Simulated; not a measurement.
# AlLu3N, r2SCAN with spin-orbit coupling: a self-consistent calculation at fixed positions

Program: an electronic-structure code (development build), plane waves with its own PAW datasets. The cell is a known structure type with other elements put in, then strained and with its atoms displaced. It was generated, and needn't be a real material.

## Input

Lengths are in Å, energies in eV and positions fractional. Keys for the starting density, mixing and convergence are left out.

```yaml
crystal:
  lattice:
    - [4.606334, -0.001355, 0.001848]
    - [-0.001355, 4.605143, 0.002088]
    - [0.001848, 0.002088, 4.60194]
  atoms:
    - { symbol: Al, position: [0.004638, 0.024859, 0.006885] }
    - { symbol: Lu, position: [0.461164, 0.493714, 0.972515] }
    - { symbol: Lu, position: [0.010332, 0.510724, 0.456061] }
    - { symbol: Lu, position: [0.50889, 0.014131, 0.514235] }
    - { symbol: "N", position: [0.531922, 0.534265, 0.523882] }
kpoints:
  mp_grid: { grid: [4, 4, 4], shift: [0.0, 0.0, 0.5] }
magnetization:
  noncollinear: true
  spin_orbit: true
scf:
  occupations: { method: fermi_dirac }
hamiltonian:
  pseudopotentials: { kind: paw_fr }
  xc: r2scan
basis:
  ecutwfc: 500
```

## Result

- Free energy: -45086.3695 eV per cell, -9017.2739 eV per atom (its zero depends on the PAW datasets)
- Energy extrapolated to zero smearing: -45086.3319 eV per cell
- Valence electrons: 83
- k-points at the start of the run: 32
- Spin: spinor wavefunctions, with every site's spin moment under 0.01 μB

Electrons near each atom are the smooth valence density's integral over a sphere (radii in Å: Al 1.40, Lu 1.40, N 1.02). The spheres may overlap, only waves up to 11 Å⁻¹ are summed, and the values aren't ionic charges.

| Atom | Electrons |
|---|---|
| Al 1 | 2.03 |
| Lu 2 | 23.12 |
| Lu 3 | 23.03 |
| Lu 4 | 23.04 |
| N 5 | 5.03 |

Long-wave Fourier components of the smooth valence density, as its integral over the cell times exp(-iG·r), in electrons:

| h k l | d, Å | Re | Im |
|---|---|---|---|
| 1 0 0 | 4.606 | -22.8 | -4.44 |
| 0 1 0 | 4.605 | -23.4 | -0.62 |
| 0 0 1 | 4.602 | -22.9 | 0.34 |
| 1 -1 0 | 3.258 | -13.9 | 3.16 |
| 1 0 1 | 3.257 | -12.0 | -15.0 |
| 0 1 1 | 3.257 | -13.5 | 1.60 |
| 1 1 0 | 3.256 | -14.3 | 8.32 |
| 1 0 -1 | 3.254 | -12.5 | 5.17 |
| 0 1 -1 | 3.254 | -14.5 | -3.97 |
| 1 1 1 | 2.659 | 43.0 | 7.27 |
| 1 -1 -1 | 2.659 | 44.1 | -2.35 |
| 1 -1 1 | 2.659 | 43.1 | 9.81 |
| 1 1 -1 | 2.656 | 43.4 | -4.64 |
| 2 0 0 | 2.303 | 43.5 | 2.17 |

This state isn't known to be the ground state.
